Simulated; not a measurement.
# Pd6Lu2B2, PBE: a self-consistent calculation at fixed positions

Program: an electronic-structure code (development build), plane waves with its own PAW datasets. The cell is strained, with displaced atoms. It was generated, and needn't be a real material.

## Input

Lengths are in Å, energies in eV and positions fractional. Keys for the starting density, mixing and convergence are left out.

```yaml
crystal:
  lattice:
    - [3.904255, 0.005731, -3.977826]
    - [0.010817, 4.020829, 0.005086]
    - [3.919301, 0.015903, 3.992872]
  atoms:
    - { symbol: Pd, position: [0.243832, 0.513595, 0.74531] }
    - { symbol: Pd, position: [0.756476, 0.510158, 0.253085] }
    - { symbol: Pd, position: [0.004849, 0.01217, 0.511829] }
    - { symbol: Pd, position: [0.503292, 0.979229, 0.003233] }
    - { symbol: Pd, position: [0.246574, 0.49201, 0.244745] }
    - { symbol: Pd, position: [0.74639, 0.493284, 0.773032] }
    - { symbol: Lu, position: [0.022526, 0.994251, 0.001626] }
    - { symbol: Lu, position: [0.499458, 0.996324, 0.501975] }
    - { symbol: B, position: [0.994162, 0.53319, 0.491842] }
    - { symbol: B, position: [0.500358, 0.506122, 0.003755] }
kpoints:
  mp_grid: { grid: [3, 5, 3], shift: [0.0, 0.5, 0.0] }
magnetization:
  spin_polarized: false
scf:
  occupations: { method: fermi_dirac }
  lower_state_search: "off"
hamiltonian:
  pseudopotentials: { kind: paw }
  xc: pbe
basis:
  ecutwfc: 420
```

## Result

- Free energy: -71614.8783 eV per cell, -7161.4878 eV per atom (its zero depends on the PAW datasets)
- Energy extrapolated to zero smearing: -71614.7822 eV per cell
- Valence electrons: 164
- k-points at the start of the run: 23
- Spin: not polarised

Electrons near each atom are the smooth valence density's integral over a sphere (radii in Å: Pd 1.40, Lu 1.40, B 1.15). The spheres may overlap, only waves up to 11 Å⁻¹ are summed, and the values aren't ionic charges.

| Atom | Electrons |
|---|---|
| Pd 1 | 18.04 |
| Pd 2 | 18.10 |
| Pd 3 | 17.99 |
| Pd 4 | 18.02 |
| Pd 5 | 18.05 |
| Pd 6 | 17.99 |
| Lu 7 | 23.24 |
| Lu 8 | 23.16 |
| B 9 | 4.04 |
| B 10 | 4.11 |

Long-wave Fourier components of the smooth valence density, as its integral over the cell times exp(-iG·r), in electrons:

| h k l | d, Å | Re | Im |
|---|---|---|---|
| 0 0 1 | 5.594 | 2.08 | 0.56 |
| 1 0 0 | 5.573 | 1.02 | -3.23 |
| 0 1 0 | 4.021 | 7.79 | 3.23 |
| 1 0 -1 | 3.985 | 7.49 | -0.57 |
| 1 0 1 | 3.912 | 7.80 | -0.23 |
| 0 1 1 | 3.274 | -1.92 | 3.36 |
| 1 1 0 | 3.264 | -0.84 | -4.82 |
| 1 -1 0 | 3.257 | -1.22 | -0.84 |
| 0 1 -1 | 3.256 | -1.41 | 1.40 |
| 1 -1 -1 | 2.834 | 13.4 | -1.60 |
| 1 1 -1 | 2.827 | 13.6 | -6.91 |
| 1 1 1 | 2.811 | 13.5 | 0.93 |
| 0 0 2 | 2.797 | 13.8 | -0.54 |
| 1 -1 1 | 2.796 | 13.2 | -4.47 |

This state isn't known to be the ground state.
